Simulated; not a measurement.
# Bi4Ba7Sb8, PBE: a self-consistent calculation at fixed positions

Program: an electronic-structure code (development build), plane waves with its own PAW datasets. The cell is a crystal's, with a point defect. It was generated, and needn't be a real material.

## Input

Lengths are in Å, energies in eV and positions fractional. Keys for the starting density, mixing and convergence are left out.

```yaml
crystal:
  lattice:
    - [-2.374205, 11.806921, 5.088404]
    - [7.238354, -3.869068, 4.98946]
    - [2.504189, 3.950269, -5.059427]
  atoms:
    - { symbol: Bi, position: [0.003446, 0.005277, 0.994113] }
    - { symbol: Bi, position: [0.004725, 0.506123, 0.502767] }
    - { symbol: Bi, position: [0.498502, 0.99509, 0.494642] }
    - { symbol: Bi, position: [0.502916, 0.506998, 0.009217] }
    - { symbol: Ba, position: [0.355134, 0.111911, 0.035725] }
    - { symbol: Ba, position: [0.362694, 0.61188, 0.529891] }
    - { symbol: Ba, position: [0.860663, 0.110965, 0.528691] }
    - { symbol: Ba, position: [0.858563, 0.611169, 0.02962] }
    - { symbol: Ba, position: [0.138118, 0.387105, 0.969906] }
    - { symbol: Ba, position: [0.644467, 0.391204, 0.476008] }
    - { symbol: Ba, position: [0.63897, 0.89155, 0.977075] }
    - { symbol: Sb, position: [0.345923, 0.244558, 0.599497] }
    - { symbol: Sb, position: [0.346936, 0.746533, 0.094578] }
    - { symbol: Sb, position: [0.844751, 0.242311, 0.101534] }
    - { symbol: Sb, position: [0.850305, 0.747888, 0.603532] }
    - { symbol: Sb, position: [0.145773, 0.245363, 0.394211] }
    - { symbol: Sb, position: [0.145904, 0.747452, 0.90786] }
    - { symbol: Sb, position: [0.650768, 0.249957, 0.893776] }
    - { symbol: Sb, position: [0.653777, 0.759639, 0.404848] }
kpoints:
  mp_grid: { grid: [2, 2, 3], shift: [0.5, 0.0, 0.0] }
magnetization:
  spin_polarized: false
scf:
  occupations: { method: fermi_dirac, width: 0.0124 }
  lower_state_search: "off"
hamiltonian:
  pseudopotentials: { kind: paw }
  xc: pbe
basis:
  ecutwfc: 420
```

## Result

- Free energy: -143122.4122 eV per cell, -7532.7585 eV per atom (its zero depends on the PAW datasets)
- Energy extrapolated to zero smearing: -143122.4066 eV per cell
- Valence electrons: 250
- k-points at the start of the run: 6
- Spin: not polarised

Electrons near each atom are the smooth valence density's integral over a sphere (radii in Å: Bi 1.40, Ba 1.40, Sb 1.40). The spheres may overlap, only waves up to 11 Å⁻¹ are summed, and the values aren't ionic charges.

| Atom | Electrons |
|---|---|
| Bi 1 | 12.74 |
| Bi 2 | 12.73 |
| Bi 3 | 12.77 |
| Bi 4 | 12.76 |
| Ba 5 | 7.34 |
| Ba 6 | 7.35 |
| Ba 7 | 7.35 |
| Ba 8 | 7.35 |
| Ba 9 | 7.35 |
| Ba 10 | 7.35 |
| Ba 11 | 7.36 |
| Sb 12 | 13.02 |
| Sb 13 | 13.03 |
| Sb 14 | 13.06 |
| Sb 15 | 13.04 |
| Sb 16 | 13.03 |
| Sb 17 | 13.00 |
| Sb 18 | 13.06 |
| Sb 19 | 13.07 |

Long-wave Fourier components of the smooth valence density, as its integral over the cell times exp(-iG·r), in electrons:

| h k l | d, Å | Re | Im |
|---|---|---|---|
| 1 0 0 | 12.446 | -4.45 | 7.20 |
| 0 1 0 | 8.725 | -4.71 | -4.41 |
| 1 -1 0 | 8.224 | -0.03 | 9.27 |
| 0 0 1 | 6.466 | 7.71 | 0.86 |
| 1 1 0 | 6.402 | -7.43 | 0.66 |
| 2 0 0 | 6.223 | 6.98 | 4.87 |
| 1 -1 1 | 6.199 | 10.5 | -6.83 |
| 0 1 -1 | 6.182 | 5.71 | 4.31 |
| 1 0 1 | 5.916 | 4.68 | -4.25 |
| 2 -1 0 | 5.838 | 5.44 | 2.79 |
| 1 0 -1 | 5.575 | 4.46 | -7.59 |
| 2 -1 1 | 5.078 | -4.04 | -3.41 |
| 1 1 -1 | 5.049 | 101 | -1.98 |
| 2 0 1 | 4.655 | -0.84 | -6.55 |

This state isn't known to be the ground state.
